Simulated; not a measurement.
# S8Pd2P2Ca2, a composed functional: a self-consistent calculation at fixed positions

Program: an electronic-structure code (development build), plane waves with its own PAW datasets. The cell is a known structure type with other elements put in, at an estimated volume. It was generated, and needn't be a real material.

## Input

Lengths are in Å, energies in eV and positions fractional. Keys for the starting density, mixing and convergence are left out.

```yaml
crystal:
  lattice:
    - [0.0, 7.402804, 0.0]
    - [7.402804, 0.0, 0.0]
    - [3.701402, 3.701402, -6.195241]
  atoms:
    - { symbol: S, position: [0.29176, 0.491, 0.71724] }
    - { symbol: S, position: [0.491, 0.991, 0.71724] }
    - { symbol: S, position: [0.991, 0.79176, 0.71724] }
    - { symbol: S, position: [0.79176, 0.29176, 0.71724] }
    - { symbol: S, position: [0.20824, 0.70824, 0.28276] }
    - { symbol: S, position: [0.009, 0.20824, 0.28276] }
    - { symbol: S, position: [0.509, 0.009, 0.28276] }
    - { symbol: S, position: [0.70824, 0.509, 0.28276] }
    - { symbol: Pd, position: [0.0, 0.5, 0.0] }
    - { symbol: Pd, position: [0.5, 0.0, 0.0] }
    - { symbol: P, position: [0.25, 0.75, 0.5] }
    - { symbol: P, position: [0.75, 0.25, 0.5] }
    - { symbol: Ca, position: [0.25, 0.25, 0.5] }
    - { symbol: Ca, position: [0.75, 0.75, 0.5] }
kpoints:
  mp_grid: { grid: [3, 3, 3], shift: [0.0, 0.0, 0.0] }
magnetization:
  spin_polarized: false
scf:
  occupations: { method: fermi_dirac }
  lower_state_search: "off"
hamiltonian:
  pseudopotentials: { kind: paw }
  xc: { exchange: r2scan, correlation: pbe }
basis:
  ecutwfc: 500
```

## Result

- Free energy: -26391.2963 eV per cell, -1885.0926 eV per atom (its zero depends on the PAW datasets)
- Energy extrapolated to zero smearing: -26391.2511 eV per cell
- Valence electrons: 114
- k-points at the start of the run: 6
- Spin: not polarised

Electrons near each atom are the smooth valence density's integral over a sphere (radii in Å: S 1.32, Pd 1.40, P 1.39, Ca 1.40). The spheres may overlap, only waves up to 11 Å⁻¹ are summed, and the values aren't ionic charges.

| Atom | Electrons |
|---|---|
| S 1 | 5.54 |
| S 2 | 5.54 |
| S 3 | 5.54 |
| S 4 | 5.54 |
| S 5 | 5.54 |
| S 6 | 5.54 |
| S 7 | 5.54 |
| S 8 | 5.54 |
| Pd 9 | 17.53 |
| Pd 10 | 17.53 |
| P 11 | 5.48 |
| P 12 | 5.48 |
| Ca 13 | 8.24 |
| Ca 14 | 8.24 |

Long-wave Fourier components of the smooth valence density, as its integral over the cell times exp(-iG·r), in electrons:

| h k l | d, Å | Re | Im |
|---|---|---|---|
| 1 1 1 | 5.235 | -35.0 | 0.00 |
| 1 -1 0 | 5.235 | -35.0 | 0.00 |
| 1 1 0 | 3.998 | -34.2 | 0.00 |
| 1 1 2 | 3.998 | -34.2 | 0.00 |
| 1 -1 1 | 3.998 | -34.2 | 0.00 |
| 1 -1 -1 | 3.998 | -34.2 | 0.00 |
| 0 2 1 | 3.701 | 35.5 | 0.00 |
| 2 0 1 | 3.701 | 35.5 | 0.00 |
| 1 2 1 | 3.198 | 11.1 | 0.00 |
| 1 2 2 | 3.198 | 11.1 | 0.00 |
| 1 -2 0 | 3.198 | -11.1 | 0.00 |
| 1 -2 -1 | 3.198 | -11.1 | 0.00 |
| 2 1 1 | 3.198 | -11.1 | 0.00 |
| 2 1 2 | 3.198 | -11.1 | 0.00 |

This state isn't known to be the ground state.
